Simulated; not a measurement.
# Ag3Ge3Li3, HSE06: a self-consistent calculation at fixed positions

Program: an electronic-structure code (development build), plane waves with its own PAW datasets. The cell is a known structure type with other elements put in, at an estimated volume. It was generated, and needn't be a real material.

## Input

Lengths are in Å, energies in eV and positions fractional. Keys for the starting density, mixing and convergence are left out.

```yaml
crystal:
  lattice:
    - [3.31271, 5.73778, 0.0]
    - [-3.31271, 5.73778, 0.0]
    - [0.0, 0.0, 3.907318]
  atoms:
    - { symbol: Ag, position: [0.2498, 0.7502, 0.5] }
    - { symbol: Ag, position: [0.7502, 0.0, 0.5] }
    - { symbol: Ag, position: [0.0, 0.2498, 0.5] }
    - { symbol: Ge, position: [0.0, 0.0, 0.0] }
    - { symbol: Ge, position: [0.3333, 0.3334, 0.5] }
    - { symbol: Ge, position: [0.6667, 0.6666, 0.5] }
    - { symbol: Li, position: [0.5825, 0.4175, 0.0] }
    - { symbol: Li, position: [0.4175, 0.0, 0.0] }
    - { symbol: Li, position: [0.0, 0.5825, 0.0] }
kpoints:
  mp_grid: { grid: [2, 2, 4], shift: [0, 0, 0] }
magnetization:
  spin_polarized: false
scf:
  occupations: { method: fermi_dirac }
hamiltonian:
  pseudopotentials: { kind: paw }
  xc: hse06
basis:
  ecutwfc: 420
```

## Result

The hybrid ran on the mesh above. Its free energy and density were then corrected to a 3×3×5 mesh, by adding the change that a PBE run showed between the two meshes.

- Free energy: -36283.2469 eV per cell, -4031.4719 eV per atom (its zero depends on the PAW datasets)
- Valence electrons: 108
- k-points at the start of the run: 9
- Spin: not polarised

Electrons near each atom are the smooth valence density's integral over a sphere (radii in Å: Ag 1.40, Ge 1.40, Li 1.40). The spheres may overlap, only waves up to 11 Å⁻¹ are summed, and the values aren't ionic charges.

| Atom | Electrons |
|---|---|
| Ag 1 | 18.35 |
| Ag 2 | 18.35 |
| Ag 3 | 18.35 |
| Ge 4 | 13.13 |
| Ge 5 | 12.95 |
| Ge 6 | 12.95 |
| Li 7 | 2.69 |
| Li 8 | 2.69 |
| Li 9 | 2.69 |

Long-wave Fourier components of the smooth valence density, as its integral over the cell times exp(-iG·r), in electrons:

| h k l | d, Å | Re | Im |
|---|---|---|---|
| 0 1 0 | 5.738 | 14.9 | 0.00 |
| 1 1 0 | 5.738 | 14.9 | 0.00 |
| 1 0 0 | 5.738 | 14.9 | 0.00 |
| 0 0 1 | 3.907 | -48.8 | 0.00 |
| 1 2 0 | 3.313 | 14.7 | 23.3 |
| 1 -1 0 | 3.313 | 14.7 | 23.3 |
| 2 1 0 | 3.313 | 14.7 | -23.3 |
| 0 1 1 | 3.230 | 5.36 | 0.00 |
| 0 1 -1 | 3.230 | 5.36 | 0.00 |
| 1 0 1 | 3.230 | 5.35 | 0.00 |
| 1 0 -1 | 3.230 | 5.35 | 0.00 |
| 1 1 1 | 3.230 | 5.35 | 0.00 |
| 1 1 -1 | 3.230 | 5.35 | 0.00 |
| 0 2 0 | 2.869 | -8.59 | 0.00 |

This state isn't known to be the ground state.
